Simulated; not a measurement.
# DyKS2, a composed functional: a self-consistent calculation at fixed positions

Program: an electronic-structure code (development build), plane waves with its own PAW datasets. The cell is a crystal's, with a point defect. It was generated, and needn't be a real material.

## Input

Lengths are in Å, energies in eV and positions fractional. Keys for the starting density, mixing and convergence are left out.

```yaml
crystal:
  lattice:
    - [2.045004, 3.49282, -0.012355]
    - [-2.006838, 3.470785, -0.032186]
    - [-1.983667, 1.103036, 7.100023]
  atoms:
    - { symbol: Dy, position: [0.039421, 0.992955, 0.971263] }
    - { symbol: K, position: [0.540207, 0.984582, 0.520372] }
    - { symbol: S, position: [0.275419, 0.462179, 0.727208] }
    - { symbol: S, position: [0.853383, 0.404715, 0.339092] }
kpoints:
  mp_grid: { grid: [5, 5, 3], shift: [0.0, 0.0, 0.5] }
magnetization:
  spin_polarized: false
scf:
  occupations: { method: fermi_dirac, width: 0.0208 }
  lower_state_search: standard
hamiltonian:
  pseudopotentials: { kind: paw }
  xc: { exchange: r2scan, correlation: pbe }
basis:
  ecutwfc: 500
```

## Result

- Free energy: -13970.2112 eV per cell, -3492.5528 eV per atom (its zero depends on the PAW datasets)
- Energy extrapolated to zero smearing: -13970.1916 eV per cell
- Valence electrons: 41
- k-points at the start of the run: 38
- Spin: not polarised

Electrons near each atom are the smooth valence density's integral over a sphere (radii in Å: Dy 1.40, K 1.40, S 1.32). The spheres may overlap, only waves up to 11 Å⁻¹ are summed, and the values aren't ionic charges.

| Atom | Electrons |
|---|---|
| Dy 1 | 17.57 |
| K 2 | 8.15 |
| S 3 | 5.39 |
| S 4 | 5.23 |

Long-wave Fourier components of the smooth valence density, as the integral over the cell of the density times exp(-iG·r), in electrons:

| h k l | d, Å | Re | Im |
|---|---|---|---|
| 0 0 1 | 7.117 | 6.07 | 4.89 |
| 0 0 2 | 3.558 | 13.7 | 5.69 |
| 1 0 0 | 3.473 | 9.29 | -2.61 |
| 1 1 0 | 3.443 | 7.34 | -1.86 |
| 0 1 1 | 3.431 | 8.76 | 3.41 |
| 1 0 -1 | 3.340 | 11.6 | -5.08 |
| 0 1 0 | 3.328 | 13.3 | -1.41 |
| 1 1 1 | 3.297 | 13.0 | -0.74 |
| 1 0 1 | 2.941 | 20.6 | -5.20 |
| 1 1 -1 | 2.933 | 21.3 | -3.64 |
| 0 1 2 | 2.898 | 20.6 | 4.07 |
| 0 1 -1 | 2.720 | 8.79 | -1.38 |
| 1 0 -2 | 2.713 | 6.79 | -6.65 |
| 1 1 2 | 2.681 | 9.88 | 2.49 |

This state isn't known to be the ground state. Spin polarisation was switched off, and a magnetic state may lie much lower.
